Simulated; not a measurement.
# Na2F12Pb2, PBE: a self-consistent calculation at fixed positions

Program: an electronic-structure code (development build), plane waves with its own PAW datasets. The cell is a known structure type with other elements put in, then strained and with its atoms displaced. It was generated, and needn't be a real material.

## Input

Lengths are in Å, energies in eV and positions fractional. Keys for the starting density, mixing and convergence are left out.

```yaml
crystal:
  lattice:
    - [4.895152, -0.097591, -0.004043]
    - [-0.097591, 5.017931, -0.034086]
    - [-0.006953, -0.058621, 8.596355]
  atoms:
    - { symbol: Na, position: [0.999359, 0.002281, 0.999895] }
    - { symbol: Na, position: [0.969054, 0.976639, 0.506749] }
    - { symbol: F, position: [0.17869, 0.1849, 0.257944] }
    - { symbol: F, position: [0.791701, 0.207814, 0.751444] }
    - { symbol: F, position: [0.790015, 0.795705, 0.271675] }
    - { symbol: F, position: [0.205061, 0.829127, 0.74894] }
    - { symbol: F, position: [0.80549, 0.805903, 0.727358] }
    - { symbol: F, position: [0.16873, 0.830772, 0.247148] }
    - { symbol: F, position: [0.16706, 0.188489, 0.743174] }
    - { symbol: F, position: [0.800628, 0.179464, 0.239309] }
    - { symbol: F, position: [0.964783, 0.526355, 0.501054] }
    - { symbol: F, position: [0.488099, 0.012276, 0.993208] }
    - { symbol: F, position: [0.498899, 0.472211, 0.015159] }
    - { symbol: F, position: [0.538243, 0.487189, 0.504782] }
    - { symbol: Pb, position: [0.495162, 0.479617, 0.23951] }
    - { symbol: Pb, position: [0.507079, 0.496017, 0.75683] }
kpoints:
  mp_grid: { grid: [4, 4, 2], shift: [0.0, 0.0, 0.5] }
magnetization:
  spin_polarized: false
scf:
  occupations: { method: fermi_dirac, width: 0.0158 }
  lower_state_search: "off"
hamiltonian:
  pseudopotentials: { kind: paw }
  xc: pbe
basis:
  ecutwfc: 420
```

## Result

- Free energy: -36472.3586 eV per cell, -2279.5224 eV per atom (its zero depends on the PAW datasets)
- Energy extrapolated to zero smearing: -36472.3502 eV per cell
- Valence electrons: 130
- k-points at the start of the run: 16
- Spin: not polarised

Electrons near each atom are the smooth valence density's integral over a sphere (radii in Å: Na 1.40, F 0.96, Pb 1.40). The spheres may overlap, only waves up to 11 Å⁻¹ are summed, and the values aren't ionic charges.

| Atom | Electrons |
|---|---|
| Na 1 | 8.24 |
| Na 2 | 8.33 |
| F 3 | 6.64 |
| F 4 | 6.66 |
| F 5 | 6.64 |
| F 6 | 6.58 |
| F 7 | 6.66 |
| F 8 | 6.58 |
| F 9 | 6.61 |
| F 10 | 6.64 |
| F 11 | 6.55 |
| F 12 | 6.60 |
| F 13 | 6.77 |
| F 14 | 6.65 |
| Pb 15 | 12.12 |
| Pb 16 | 11.99 |

Long-wave Fourier components of the smooth valence density, as its integral over the cell times exp(-iG·r), in electrons:

| h k l | d, Å | Re | Im |
|---|---|---|---|
| 0 0 1 | 8.596 | -0.62 | 0.33 |
| 0 1 0 | 5.015 | 1.48 | -1.97 |
| 1 0 0 | 4.892 | -0.12 | 5.59 |
| 0 1 -1 | 4.357 | 12.0 | -4.95 |
| 0 1 1 | 4.306 | 10.7 | -4.86 |
| 0 0 2 | 4.298 | -28.5 | -3.18 |
| 1 0 -1 | 4.256 | -13.8 | -5.38 |
| 1 0 1 | 4.248 | -14.6 | -5.68 |
| 1 -1 0 | 3.573 | 37.9 | -7.72 |
| 1 1 0 | 3.435 | 35.9 | 0.63 |
| 1 -1 1 | 3.309 | -2.14 | -0.18 |
| 1 -1 -1 | 3.290 | -1.43 | 4.20 |
| 0 1 -2 | 3.286 | 1.96 | 0.60 |
| 0 1 2 | 3.241 | 1.05 | 3.03 |

This state isn't known to be the ground state.
